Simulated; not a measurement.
# GaCa3Cl3InAg2Tb, PBE: a self-consistent calculation at fixed positions

Program: an electronic-structure code (development build), plane waves with its own PAW datasets. The cell is a stack of two films. It was generated, and needn't be a real material.

## Input

Lengths are in Å, energies in eV and positions fractional. Keys for the starting density, mixing and convergence are left out.

```yaml
crystal:
  lattice:
    - [5.308583, 0.001629, 0.036444]
    - [-0.001629, -5.274637, -0.035387]
    - [0.069717, 0.067694, 10.161198]
  atoms:
    - { symbol: Ga, position: [0.386139, 0.827099, 0.175652] }
    - { symbol: Ca, position: [0.883743, 0.821379, 0.153191] }
    - { symbol: Ca, position: [0.408431, 0.81169, 0.482452] }
    - { symbol: Ca, position: [0.401347, 0.325568, 0.17511] }
    - { symbol: Cl, position: [0.398467, 0.324806, 0.477597] }
    - { symbol: Cl, position: [0.876069, 0.315891, 0.168875] }
    - { symbol: Cl, position: [0.900099, 0.832405, 0.477663] }
    - { symbol: In, position: [0.679052, 0.052283, 0.904312] }
    - { symbol: Ag, position: [0.207107, 0.03541, 0.756048] }
    - { symbol: Ag, position: [0.693769, 0.530494, 0.761853] }
    - { symbol: Tb, position: [0.218826, 0.537466, 0.910612] }
kpoints:
  mp_grid: { grid: [4, 4, 2], shift: [0.5, 0.0, 0.5] }
magnetization:
  spin_polarized: false
scf:
  occupations: { method: fermi_dirac }
  lower_state_search: "off"
hamiltonian:
  pseudopotentials: { kind: paw }
  xc: pbe
basis:
  ecutwfc: 420
```

## Result

- Free energy: -43197.5216 eV per cell, -3927.0474 eV per atom (its zero depends on the PAW datasets)
- Energy extrapolated to zero smearing: -43197.0308 eV per cell
- Valence electrons: 134
- k-points at the start of the run: 16
- Spin: not polarised

Electrons near each atom are the smooth valence density's integral over a sphere (radii in Å: Ga 1.40, Ca 1.40, Cl 1.28, In 1.40, Ag 1.40, Tb 1.40). The spheres may overlap, only waves up to 11 Å⁻¹ are summed, and the values aren't ionic charges.

| Atom | Electrons |
|---|---|
| Ga 1 | 12.24 |
| Ca 2 | 8.69 |
| Ca 3 | 8.50 |
| Ca 4 | 8.73 |
| Cl 5 | 6.25 |
| Cl 6 | 6.33 |
| Cl 7 | 6.23 |
| In 8 | 11.40 |
| Ag 9 | 17.98 |
| Ag 10 | 17.97 |
| Tb 11 | 16.87 |

Long-wave Fourier components of the smooth valence density, as its integral over the cell times exp(-iG·r), in electrons:

| h k l | d, Å | Re | Im |
|---|---|---|---|
| 0 0 1 | 10.160 | 23.4 | 17.2 |
| 1 0 0 | 5.308 | -14.7 | -13.4 |
| 0 1 0 | 5.274 | 0.92 | 12.0 |
| 0 0 2 | 5.080 | -20.5 | 4.81 |
| 1 0 1 | 4.731 | 2.77 | 2.59 |
| 0 1 -1 | 4.707 | -11.8 | 1.77 |
| 1 0 -1 | 4.678 | 3.56 | -4.59 |
| 0 1 1 | 4.656 | -0.97 | -8.41 |
| 1 -1 0 | 3.742 | 3.52 | -6.82 |
| 1 1 0 | 3.740 | 3.69 | -5.17 |
| 1 0 2 | 3.696 | 2.45 | -2.36 |
| 0 1 -2 | 3.683 | -4.29 | 11.6 |
| 1 0 -2 | 3.645 | -2.39 | -3.14 |
| 0 1 2 | 3.635 | 1.88 | -2.16 |

This state isn't known to be the ground state.
